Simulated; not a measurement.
# Ca6N2P2In2Ag2, PBE: a self-consistent calculation at fixed positions

Program: an electronic-structure code (development build), plane waves with its own PAW datasets. The cell is a stack of two films. It was generated, and needn't be a real material.

## Input

Lengths are in Å, energies in eV and positions fractional. Keys for the starting density, mixing and convergence are left out.

```yaml
crystal:
  lattice:
    - [4.770494, -0.006849, -0.013087]
    - [0.006849, -4.67788, -0.009246]
    - [-0.041362, 0.029221, 14.806016]
  atoms:
    - { symbol: Ca, position: [0.416391, 0.58678, 0.084669] }
    - { symbol: Ca, position: [0.400042, 0.594677, 0.412883] }
    - { symbol: Ca, position: [0.910503, 0.591867, 0.248684] }
    - { symbol: Ca, position: [0.905536, 0.585353, 0.58037] }
    - { symbol: Ca, position: [0.909118, 0.0911, 0.086152] }
    - { symbol: Ca, position: [0.903468, 0.093722, 0.413233] }
    - { symbol: "N", position: [0.89765, 0.601789, 0.083311] }
    - { symbol: "N", position: [0.916519, 0.590321, 0.415275] }
    - { symbol: P, position: [0.402199, 0.093256, 0.251247] }
    - { symbol: P, position: [0.407829, 0.094301, 0.579252] }
    - { symbol: In, position: [0.834487, 0.965248, 0.908996] }
    - { symbol: In, position: [0.331848, 0.473987, 0.915961] }
    - { symbol: Ag, position: [0.327022, 0.969822, 0.73424] }
    - { symbol: Ag, position: [0.822228, 0.46419, 0.799426] }
kpoints:
  mp_grid: { grid: [4, 4, 2], shift: [0.0, 0.5, 0.0] }
magnetization:
  spin_polarized: false
scf:
  occupations: { method: fermi_dirac }
  lower_state_search: "off"
hamiltonian:
  pseudopotentials: { kind: paw }
  xc: pbe
basis:
  ecutwfc: 420
```

## Result

- Free energy: -39563.4385 eV per cell, -2825.9599 eV per atom (its zero depends on the PAW datasets)
- Energy extrapolated to zero smearing: -39563.3725 eV per cell
- Valence electrons: 144
- k-points at the start of the run: 16
- Spin: not polarised

Electrons near each atom are the smooth valence density's integral over a sphere (radii in Å: Ca 1.40, N 1.02, P 1.39, In 1.40, Ag 1.40). The spheres may overlap, only waves up to 11 Å⁻¹ are summed, and the values aren't ionic charges.

| Atom | Electrons |
|---|---|
| Ca 1 | 8.69 |
| Ca 2 | 8.56 |
| Ca 3 | 8.51 |
| Ca 4 | 8.38 |
| Ca 5 | 8.68 |
| Ca 6 | 8.59 |
| N 7 | 4.73 |
| N 8 | 4.80 |
| P 9 | 4.26 |
| P 10 | 4.33 |
| In 11 | 11.43 |
| In 12 | 11.45 |
| Ag 13 | 17.94 |
| Ag 14 | 17.99 |

Long-wave Fourier components of the smooth valence density, as its integral over the cell times exp(-iG·r), in electrons:

| h k l | d, Å | Re | Im |
|---|---|---|---|
| 0 0 1 | 14.806 | 12.9 | 17.1 |
| 0 0 2 | 7.403 | -5.82 | 16.6 |
| 0 0 3 | 4.935 | -10.1 | -21.9 |
| 1 0 0 | 4.770 | 14.1 | 9.62 |
| 0 1 0 | 4.678 | -14.5 | 9.10 |
| 1 0 -1 | 4.548 | -4.08 | 10.4 |
| 1 0 1 | 4.533 | 3.19 | -1.92 |
| 0 1 -1 | 4.466 | -7.31 | -8.96 |
| 0 1 1 | 4.455 | 0.27 | 4.06 |
| 1 0 -2 | 4.020 | 10.9 | -0.10 |
| 1 0 2 | 4.000 | -5.04 | 6.07 |
| 0 1 -2 | 3.962 | -9.03 | 9.38 |
| 0 1 2 | 3.947 | -1.81 | -6.83 |
| 0 0 4 | 3.701 | -6.05 | -2.22 |

This state isn't known to be the ground state.
